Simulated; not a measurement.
# NaCrSe2, PBEsol: a self-consistent calculation at fixed positions

Program: an electronic-structure code (development build), plane waves with its own PAW datasets. The cell is strained, with displaced atoms. It was generated, and needn't be a real material.

## Input

Lengths are in Å, energies in eV and positions fractional. Keys for the starting density, mixing and convergence are left out.

```yaml
crystal:
  lattice:
    - [1.866525, 3.198976, -0.022451]
    - [-1.835493, 3.18106, 0.002147]
    - [-0.054802, -2.147866, 6.691765]
  atoms:
    - { symbol: Na, position: [0.467397, 0.511129, 0.50568] }
    - { symbol: Cr, position: [0.019363, 0.993665, 0.995872] }
    - { symbol: Se, position: [0.282872, 0.281055, 0.808438] }
    - { symbol: Se, position: [0.728846, 0.730406, 0.197836] }
kpoints:
  mp_grid: { grid: [6, 6, 3], shift: [0.5, 0.5, 0.5] }
magnetization:
  spin_polarized: true
  magnetic_field: -9.0
scf:
  occupations: { method: fermi_dirac, width: 0.0345 }
hamiltonian:
  pseudopotentials: { kind: paw }
  xc: pbesol
basis:
  ecutwfc: 420
```

## Result

- Free energy: -15676.4596 eV per cell, -3919.1149 eV per atom (its zero depends on the PAW datasets)
- Energy extrapolated to zero smearing: -15676.4596 eV per cell
- Valence electrons: 55
- k-points at the start of the run: 54
- Spin: collinear
- Total spin moment of the cell: about -3.0 μB

Electrons near each atom are the smooth valence density's integral over a sphere (radii in Å: Na 1.40, Cr 1.40, Se 1.40). The spheres may overlap, only waves up to 11 Å⁻¹ are summed, and the values aren't ionic charges. The spin moments are the program's own, from other spheres that don't overlap.

| Atom | Electrons | Spin moment, μB |
|---|---|---|
| Na 1 | 8.28 | 0.00 |
| Cr 2 | 13.44 | -2.73 |
| Se 3 | 15.21 | 0.05 |
| Se 4 | 15.15 | 0.06 |

Long-wave Fourier components of the smooth valence density, as the integral over the cell of the density times exp(-iG·r), in electrons:

| h k l | d, Å | Re | Im |
|---|---|---|---|
| 0 0 1 | 6.684 | 14.5 | 0.42 |
| 0 0 2 | 3.342 | -1.06 | 0.73 |
| 1 0 0 | 3.167 | -0.83 | -2.43 |
| 1 1 -1 | 3.153 | 2.52 | -2.17 |
| 0 1 0 | 3.153 | -0.67 | 0.98 |
| 1 0 -1 | 3.075 | -5.93 | 0.57 |
| 1 1 0 | 3.034 | -4.76 | 1.65 |
| 0 1 -1 | 3.031 | -5.52 | 0.26 |
| 0 1 1 | 2.701 | 32.7 | -1.08 |
| 1 1 -2 | 2.699 | 33.7 | -0.50 |
| 1 0 1 | 2.689 | 32.4 | -0.76 |
| 1 0 -2 | 2.527 | -7.41 | -3.14 |
| 1 1 1 | 2.489 | -9.77 | 0.03 |
| 0 1 -2 | 2.486 | -7.63 | -0.13 |

This state isn't known to be the ground state.
